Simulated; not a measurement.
# O4Ge2Gd4, r2SCAN: a self-consistent calculation at fixed positions

Program: an electronic-structure code (development build), plane waves with its own PAW datasets. The cell is a known structure type with other elements put in, at an estimated volume. It was generated, and needn't be a real material.

## Input

Lengths are in Å, energies in eV and positions fractional. Keys for the starting density, mixing and convergence are left out.

```yaml
crystal:
  lattice:
    - [0.0, 3.80288887, 0.0]
    - [3.80288887, 0.0, 0.0]
    - [3.80288786, 3.80288786, -12.0287225]
  atoms:
    - { symbol: O, position: [0.25, 0.75, 0.25] }
    - { symbol: O, position: [0.25, 0.75, 0.75] }
    - { symbol: O, position: [0.75, 0.25, 0.25] }
    - { symbol: O, position: [0.75, 0.25, 0.75] }
    - { symbol: Ge, position: [0.0, 0.0, 0.0] }
    - { symbol: Ge, position: [0.0, 0.0, 0.5] }
    - { symbol: Gd, position: [0.33933, 0.33933, 0.16067] }
    - { symbol: Gd, position: [0.33933, 0.33933, 0.66067] }
    - { symbol: Gd, position: [0.66067, 0.66067, 0.33933] }
    - { symbol: Gd, position: [0.66067, 0.66067, 0.83933] }
kpoints:
  mp_grid: { grid: [5, 5, 2], shift: [0.0, 0.0, 0.0] }
magnetization:
  spin_polarized: true
scf:
  occupations: { method: gaussian, width: 0.2664 }
hamiltonian:
  pseudopotentials: { kind: paw }
  xc: r2scan
basis:
  ecutwfc: 500
```

## Result

- Free energy: -48279.5477 eV per cell, -4827.9548 eV per atom (its zero depends on the PAW datasets)
- Energy extrapolated to zero smearing: -48279.4649 eV per cell
- Valence electrons: 124
- k-points at the start of the run: 26 (the crystal's symmetry wasn't imposed)
- Spin: collinear
- Total spin moment of the cell: about -2.2 μB

Electrons near each atom are the smooth valence density's integral over a sphere (radii in Å: O 0.95, Ge 1.40, Gd 1.40). The spheres may overlap, only waves up to 11 Å⁻¹ are summed, and the values aren't ionic charges. The spin moments are the program's own, from other spheres that don't overlap.

| Atom | Electrons | Spin moment, μB |
|---|---|---|
| O 1 | 5.86 | -0.05 |
| O 2 | 5.86 | -0.05 |
| O 3 | 5.86 | -0.05 |
| O 4 | 5.86 | -0.05 |
| Ge 5 | 12.78 | -0.55 |
| Ge 6 | 12.78 | -0.55 |
| Gd 7 | 15.98 | -6.82 |
| Gd 8 | 15.98 | -6.82 |
| Gd 9 | 15.99 | 6.77 |
| Gd 10 | 15.99 | 6.77 |

Long-wave Fourier components of the smooth valence density, as its integral over the cell times exp(-iG·r), in electrons:

| h k l | d, Å | Re | Im |
|---|---|---|---|
| 0 0 2 | 6.014 | -23.8 | 0.00 |
| 0 1 0 | 3.626 | -4.20 | 0.01 |
| 1 0 0 | 3.626 | -4.20 | 0.01 |
| 0 1 2 | 3.626 | -4.20 | -0.01 |
| 1 0 2 | 3.626 | -4.20 | -0.01 |
| 0 0 4 | 3.007 | 11.8 | 0.01 |
| 0 1 -2 | 2.759 | 56.9 | 0.01 |
| 1 0 -2 | 2.759 | 56.9 | 0.01 |
| 0 1 4 | 2.759 | 56.9 | -0.01 |
| 1 0 4 | 2.759 | 56.9 | -0.01 |
| 1 -1 0 | 2.689 | 38.7 | 0.00 |
| 1 1 2 | 2.689 | 38.7 | 0.00 |
| 1 1 0 | 2.455 | 17.7 | 0.01 |
| 1 -1 2 | 2.455 | 17.7 | -0.01 |

This state isn't known to be the ground state.
